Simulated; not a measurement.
# Sb4O6, a composed functional: a self-consistent calculation at fixed positions

Program: an electronic-structure code (development build), plane waves with its own PAW datasets. The cell is a known structure type with other elements put in, at an estimated volume. It was generated, and needn't be a real material.

## Input

Lengths are in Å, energies in eV and positions fractional. Keys for the starting density, mixing and convergence are left out.

```yaml
crystal:
  lattice:
    - [0.0, 3.394191, 0.0]
    - [6.825039, -1.697096, 0.0]
    - [1.54895, 0.0, -6.291966]
  atoms:
    - { symbol: Sb, position: [0.0905, 0.181, 0.2054] }
    - { symbol: Sb, position: [0.9095, 0.819, 0.7946] }
    - { symbol: Sb, position: [0.65866, 0.31732, 0.68598] }
    - { symbol: Sb, position: [0.34134, 0.68268, 0.31402] }
    - { symbol: O, position: [0.1645, 0.329, 0.8902] }
    - { symbol: O, position: [0.8355, 0.671, 0.1098] }
    - { symbol: O, position: [0.1733, 0.3466, 0.4368] }
    - { symbol: O, position: [0.8267, 0.6534, 0.5632] }
    - { symbol: O, position: [0.4959, 0.9918, 0.7434] }
    - { symbol: O, position: [0.5041, 0.0082, 0.2566] }
kpoints:
  mp_grid: { grid: [4, 2, 2], shift: [0, 0, 0] }
magnetization:
  spin_polarized: false
scf:
  occupations: { method: cold, width: 0.0447 }
hamiltonian:
  pseudopotentials: { kind: paw }
  xc:
    exchange: pbe
    correlation: pbe
    exx: { coeff: 0.372, omega: 0.231 }
basis:
  ecutwfc: 420
```

## Result

The hybrid ran on the mesh above. Its free energy and density were then corrected to a 6×3×3 mesh, by adding the change that a PBE run showed between the two meshes.

- Free energy: -29355.8480 eV per cell, -2935.5848 eV per atom (its zero depends on the PAW datasets)
- Valence electrons: 96
- k-points at the start of the run: 12
- Spin: not polarised

Electrons near each atom are the smooth valence density's integral over a sphere (radii in Å: Sb 1.40, O 0.95). The spheres may overlap, only waves up to 11 Å⁻¹ are summed, and the values aren't ionic charges.

| Atom | Electrons |
|---|---|
| Sb 1 | 13.33 |
| Sb 2 | 13.33 |
| Sb 3 | 13.09 |
| Sb 4 | 13.09 |
| O 5 | 5.77 |
| O 6 | 5.77 |
| O 7 | 5.77 |
| O 8 | 5.77 |
| O 9 | 5.81 |
| O 10 | 5.81 |

Long-wave Fourier components of the smooth valence density, as its integral over the cell times exp(-iG·r), in electrons:

| h k l | d, Å | Re | Im |
|---|---|---|---|
| 0 1 0 | 6.627 | -0.37 | 0.00 |
| 0 0 1 | 6.292 | -5.16 | 0.00 |
| 0 1 1 | 5.230 | 9.27 | 0.00 |
| 0 1 -1 | 4.100 | 5.88 | 0.00 |
| 0 2 0 | 3.314 | -23.8 | 0.00 |
| 1 -1 0 | 3.288 | 5.37 | 0.00 |
| 1 0 0 | 3.288 | 5.37 | 0.00 |
| 0 2 1 | 3.272 | -29.0 | 0.00 |
| 0 1 2 | 3.148 | -22.4 | 0.00 |
| 0 0 2 | 3.146 | -29.0 | 0.00 |
| 1 -1 -1 | 2.988 | -12.6 | 0.00 |
| 1 0 1 | 2.988 | -12.6 | 0.00 |
| 1 0 -1 | 2.846 | 27.4 | 0.00 |
| 1 -1 1 | 2.846 | 27.4 | 0.00 |

This state isn't known to be the ground state.
